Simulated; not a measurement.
# Ni5, r2SCAN: a self-consistent calculation at fixed positions

Program: an electronic-structure code (development build), plane waves with its own PAW datasets. The cell is a crystal's, with a point defect. It was generated, and needn't be a real material.

## Input

Lengths are in Å, energies in eV and positions fractional. Keys for the starting density, mixing and convergence are left out.

```yaml
crystal:
  lattice:
    - [2.389563, 4.340864, -0.002566]
    - [-2.4132, 4.354511, -0.033868]
    - [0.025491, -0.01713, 3.898437]
  atoms:
    - { symbol: Ni, position: [0.436609, 0.52424, 0.492231] }
    - { symbol: Ni, position: [0.410532, 0.00714, 0.546122] }
    - { symbol: Ni, position: [0.024398, 0.558111, 0.531798] }
    - { symbol: Ni, position: [0.308396, 0.324091, 0.98839] }
    - { symbol: Ni, position: [0.602805, 0.716975, 0.967906] }
kpoints:
  mp_grid: { grid: [4, 4, 5], shift: [0.0, 0.5, 0.0] }
magnetization:
  spin_polarized: false
scf:
  occupations: { method: fermi_dirac }
  lower_state_search: "off"
hamiltonian:
  pseudopotentials: { kind: paw }
  xc: r2scan
basis:
  ecutwfc: 500
```

## Result

- Free energy: -29220.7756 eV per cell, -5844.1551 eV per atom (its zero depends on the PAW datasets)
- Energy extrapolated to zero smearing: -29220.5653 eV per cell
- Valence electrons: 90
- k-points at the start of the run: 40
- Spin: not polarised

Electrons near each atom are the smooth valence density's integral over a sphere (radii in Å: Ni 1.38). The spheres may overlap, only waves up to 11 Å⁻¹ are summed, and the values aren't ionic charges.

| Atom | Electrons |
|---|---|
| Ni 1 | 18.01 |
| Ni 2 | 17.98 |
| Ni 3 | 18.03 |
| Ni 4 | 17.79 |
| Ni 5 | 17.68 |

Long-wave Fourier components of the smooth valence density, as its integral over the cell times exp(-iG·r), in electrons:

| h k l | d, Å | Re | Im |
|---|---|---|---|
| 1 1 0 | 4.348 | -29.0 | 1.25 |
| 0 1 0 | 4.214 | -24.3 | 8.44 |
| 1 0 0 | 4.194 | -29.8 | -21.7 |
| 0 0 1 | 3.898 | -14.4 | 10.7 |
| 1 1 -1 | 2.915 | -7.40 | 2.68 |
| 1 1 1 | 2.890 | -2.47 | -13.5 |
| 0 1 -1 | 2.884 | 6.41 | -6.17 |
| 1 0 1 | 2.866 | -3.48 | 6.90 |
| 1 0 -1 | 2.845 | -6.41 | 11.9 |
| 0 1 1 | 2.840 | 1.54 | -4.19 |
| 1 2 0 | 2.487 | 8.50 | -15.7 |
| 2 1 0 | 2.475 | 8.73 | 21.2 |
| 1 -1 0 | 2.401 | 9.58 | 6.25 |
| 2 2 0 | 2.174 | 13.2 | 2.78 |

This state isn't known to be the ground state.
